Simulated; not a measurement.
# Na3N3O6, a composed functional: a self-consistent calculation at fixed positions

Program: an electronic-structure code (development build), plane waves with its own PAW datasets. The cell is a slab in vacuum. It was generated, and needn't be a real material.

## Input

Lengths are in Å, energies in eV and positions fractional. Keys for the starting density, mixing and convergence are left out.

```yaml
crystal:
  lattice:
    - [4.117474, 0.0, 0.0]
    - [-0.586904, 4.098227, 0.0]
    - [0.0, 0.0, 24.87004531]
  atoms:
    - { symbol: Na, position: [0.86238, 0.307557, 0.43280983] }
    - { symbol: Na, position: [0.098154, 0.997225, 0.55090262] }
    - { symbol: Na, position: [0.419652, 0.710214, 0.65126461] }
    - { symbol: "N", position: [0.337825, 0.842606, 0.42629725] }
    - { symbol: "N", position: [0.683006, 0.572058, 0.5477808] }
    - { symbol: "N", position: [0.95471, 0.282295, 0.65822338] }
    - { symbol: O, position: [0.836023, 0.210956, 0.34177662] }
    - { symbol: O, position: [0.129384, 0.876767, 0.45335378] }
    - { symbol: O, position: [0.418063, 0.568793, 0.56368405] }
    - { symbol: O, position: [0.358038, 0.566844, 0.4094573] }
    - { symbol: O, position: [0.655619, 0.279789, 0.51500857] }
    - { symbol: O, position: [0.013999, 0.984507, 0.63988441] }
kpoints:
  mp_grid: { grid: [5, 5, 1], shift: [0.0, 0.0, 0.0] }
magnetization:
  spin_polarized: false
scf:
  occupations: { method: fermi_dirac }
  lower_state_search: "off"
hamiltonian:
  pseudopotentials: { kind: paw }
  xc: { exchange: { slater: 0.33, b88: 0.67 }, correlation: lyp }
efield:
  axis: 3
  dipole_correction: true
basis:
  ecutwfc: 420
```

## Result

- Free energy: -8933.5264 eV per cell, -744.4605 eV per atom (its zero depends on the PAW datasets)
- Energy extrapolated to zero smearing: -8933.2534 eV per cell
- Valence electrons: 78
- k-points at the start of the run: 13
- Spin: not polarised

Electrons near each atom are the smooth valence density's integral over a sphere (radii in Å: Na 1.40, N 1.02, O 0.95). The spheres may overlap, only waves up to 11 Å⁻¹ are summed, and the values aren't ionic charges.

| Atom | Electrons |
|---|---|
| Na 1 | 8.53 |
| Na 2 | 8.46 |
| Na 3 | 8.40 |
| N 4 | 6.64 |
| N 5 | 5.87 |
| N 6 | 4.82 |
| O 7 | 5.11 |
| O 8 | 6.30 |
| O 9 | 6.18 |
| O 10 | 5.97 |
| O 11 | 5.67 |
| O 12 | 5.72 |

Long-wave Fourier components of the smooth valence density, as its integral over the cell times exp(-iG·r), in electrons:

| h k l | d, Å | Re | Im |
|---|---|---|---|
| 0 0 1 | 24.870 | -62.9 | 7.29 |
| 0 0 2 | 12.435 | 28.6 | -7.41 |
| 0 0 3 | 8.290 | 1.94 | -0.08 |
| 0 0 4 | 6.218 | -13.0 | 8.33 |
| 0 0 5 | 4.974 | 7.52 | -9.23 |
| 0 0 6 | 4.145 | -0.73 | 0.39 |
| 0 1 0 | 4.098 | 0.48 | -0.55 |
| 1 0 0 | 4.076 | 5.50 | -2.74 |
| 0 1 1 | 4.044 | -7.25 | 1.79 |
| 0 1 -1 | 4.044 | 7.22 | -1.54 |
| 1 0 1 | 4.022 | 0.84 | 1.61 |
| 1 0 -1 | 4.022 | -8.20 | 3.78 |
| 0 1 2 | 3.892 | 7.90 | -2.68 |
| 0 1 -2 | 3.892 | -9.46 | 2.97 |

This state isn't known to be the ground state.
